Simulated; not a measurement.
# SnHgK2Se4, r2SCAN +U: a self-consistent calculation at fixed positions

Program: an electronic-structure code (development build), plane waves with its own PAW datasets. The cell matches entry 1535475 of the Crystallography Open Database, at 0.977 times its volume per atom.

## Input

Lengths are in Å, energies in eV and positions fractional. Keys for the starting density, mixing and convergence are left out.

```yaml
crystal:
  lattice:
    - [-4.002335, 4.002335, 3.447532]
    - [4.002335, -4.002335, 3.447532]
    - [4.002335, 4.002335, -3.447532]
  atoms:
    - { symbol: Sn, position: [0.5, 0.5, 0.0] }
    - { symbol: Hg, position: [0.0, 0.0, 0.0] }
    - { symbol: K, position: [0.5, 0.0, 0.5] }
    - { symbol: K, position: [0.0, 0.5, 0.5] }
    - { symbol: Se, position: [0.5641, 0.5641, 0.6556] }
    - { symbol: Se, position: [0.4359, 0.0915, 0.0] }
    - { symbol: Se, position: [0.9085, 0.9085, 0.3444] }
    - { symbol: Se, position: [0.0915, 0.4359, 0.0] }
kpoints:
  mp_grid: { grid: [4, 4, 3], shift: [0.0, 0.0, 0.0] }
magnetization:
  spin_polarized: false
scf:
  occupations: { method: tetrahedron }
  lower_state_search: "off"
hamiltonian:
  pseudopotentials: { kind: paw }
  xc: r2scan
  hubbard:
    projectors: all-electron-ortho-atomic
    sites: [{ species: Hg, l: d, u_eff: 6.12 }]
basis:
  ecutwfc: 500
```

## Result

- Free energy: -44870.7276 eV per cell, -5608.8409 eV per atom (its zero depends on the PAW datasets)
- Valence electrons: 116
- k-points at the start of the run: 17
- Spin: not polarised

Electrons near each atom are the smooth valence density's integral over a sphere (radii in Å: Sn 1.40, Hg 1.40, K 1.40, Se 1.40). The spheres may overlap, only waves up to 11 Å⁻¹ are summed, and the values aren't ionic charges.

| Atom | Electrons |
|---|---|
| Sn 1 | 12.29 |
| Hg 2 | 18.61 |
| K 3 | 7.81 |
| K 4 | 7.81 |
| Se 5 | 15.07 |
| Se 6 | 15.07 |
| Se 7 | 15.07 |
| Se 8 | 15.07 |

Eigenvalues of the Hubbard occupation matrices (for one spin):

- Hg 2 5d: 1.00 1.00 1.00 1.00 1.00

Long-wave Fourier components of the smooth valence density, as its integral over the cell times exp(-iG·r), in electrons:

| h k l | d, Å | Re | Im |
|---|---|---|---|
| 0 0 1 | 5.660 | 26.7 | 0.00 |
| 1 -1 0 | 5.660 | 26.7 | 0.00 |
| 0 1 0 | 5.224 | 3.39 | 0.00 |
| 0 1 -1 | 5.224 | 3.39 | 0.00 |
| 1 0 0 | 5.224 | 3.39 | 0.00 |
| 1 0 -1 | 5.224 | 3.39 | 0.00 |
| 1 -1 1 | 4.002 | 8.93 | 0.00 |
| 1 -1 -1 | 4.002 | 8.93 | 0.00 |
| 1 1 -1 | 3.447 | -12.9 | 0.00 |
| 0 1 1 | 3.177 | 5.65 | -33.1 |
| 0 1 -2 | 3.177 | 5.65 | -33.1 |
| 1 0 1 | 3.177 | 5.65 | -33.1 |
| 1 0 -2 | 3.177 | 5.65 | -33.1 |
| 1 -2 0 | 3.177 | 5.65 | -33.1 |

This state isn't known to be the ground state.
